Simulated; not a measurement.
# ZrCo3B2, HSE06: a self-consistent calculation at fixed positions

Program: an electronic-structure code (development build), plane waves with its own PAW datasets. The cell is strained, with displaced atoms. It was generated, and needn't be a real material.

## Input

Lengths are in Å, energies in eV and positions fractional. Keys for the starting density, mixing and convergence are left out.

```yaml
crystal:
  lattice:
    - [2.552276, 4.394506, -0.07646]
    - [-2.49134, 4.359325, -0.029415]
    - [-0.029438, -0.03825, 3.072023]
  atoms:
    - { symbol: Zr, position: [0.999556, 0.995239, 0.991249] }
    - { symbol: Co, position: [0.485701, 0.517491, 0.514752] }
    - { symbol: Co, position: [0.522056, 0.955977, 0.519988] }
    - { symbol: Co, position: [0.995407, 0.546618, 0.467663] }
    - { symbol: B, position: [0.3436, 0.345456, 0.041355] }
    - { symbol: B, position: [0.662339, 0.658859, 0.981021] }
kpoints:
  mp_grid: { grid: [3, 3, 4], shift: [0, 0, 0] }
magnetization:
  spin_polarized: false
scf:
  occupations: { method: fermi_dirac }
hamiltonian:
  pseudopotentials: { kind: paw }
  xc: hse06
basis:
  ecutwfc: 420
```

## Result

The hybrid ran on the mesh above. Its free energy and density were then corrected to a 4×4×6 mesh, by adding the change that a PBE run showed between the two meshes.

- Free energy: -19870.3999 eV per cell, -3311.7333 eV per atom (its zero depends on the PAW datasets)
- Valence electrons: 69
- k-points at the start of the run: 19
- Spin: not polarised

Electrons near each atom are the smooth valence density's integral over a sphere (radii in Å: Zr 1.40, Co 1.39, B 1.15). The spheres may overlap, only waves up to 11 Å⁻¹ are summed, and the values aren't ionic charges.

| Atom | Electrons |
|---|---|
| Zr 1 | 9.83 |
| Co 2 | 17.51 |
| Co 3 | 17.40 |
| Co 4 | 17.33 |
| B 5 | 2.82 |
| B 6 | 3.09 |

Long-wave Fourier components of the smooth valence density, as its integral over the cell times exp(-iG·r), in electrons:

| h k l | d, Å | Re | Im |
|---|---|---|---|
| 1 0 0 | 4.395 | -8.46 | 1.20 |
| 1 1 0 | 4.376 | -7.45 | 1.86 |
| 0 1 0 | 4.344 | -8.54 | 10.2 |
| 0 0 1 | 3.071 | -29.3 | 0.34 |
| 1 0 -1 | 2.552 | 15.5 | 3.73 |
| 1 1 -1 | 2.543 | 13.4 | -3.21 |
| 2 1 0 | 2.540 | -4.65 | 1.97 |
| 1 -1 0 | 2.521 | -3.63 | 3.14 |
| 0 1 1 | 2.512 | 14.4 | -4.50 |
| 1 2 0 | 2.510 | -5.70 | -8.97 |
| 0 1 -1 | 2.503 | 14.7 | -10.3 |
| 1 1 1 | 2.485 | 15.5 | 1.16 |
| 1 0 1 | 2.484 | 14.4 | -5.24 |
| 2 0 0 | 2.197 | 33.6 | -0.42 |

This state isn't known to be the ground state.
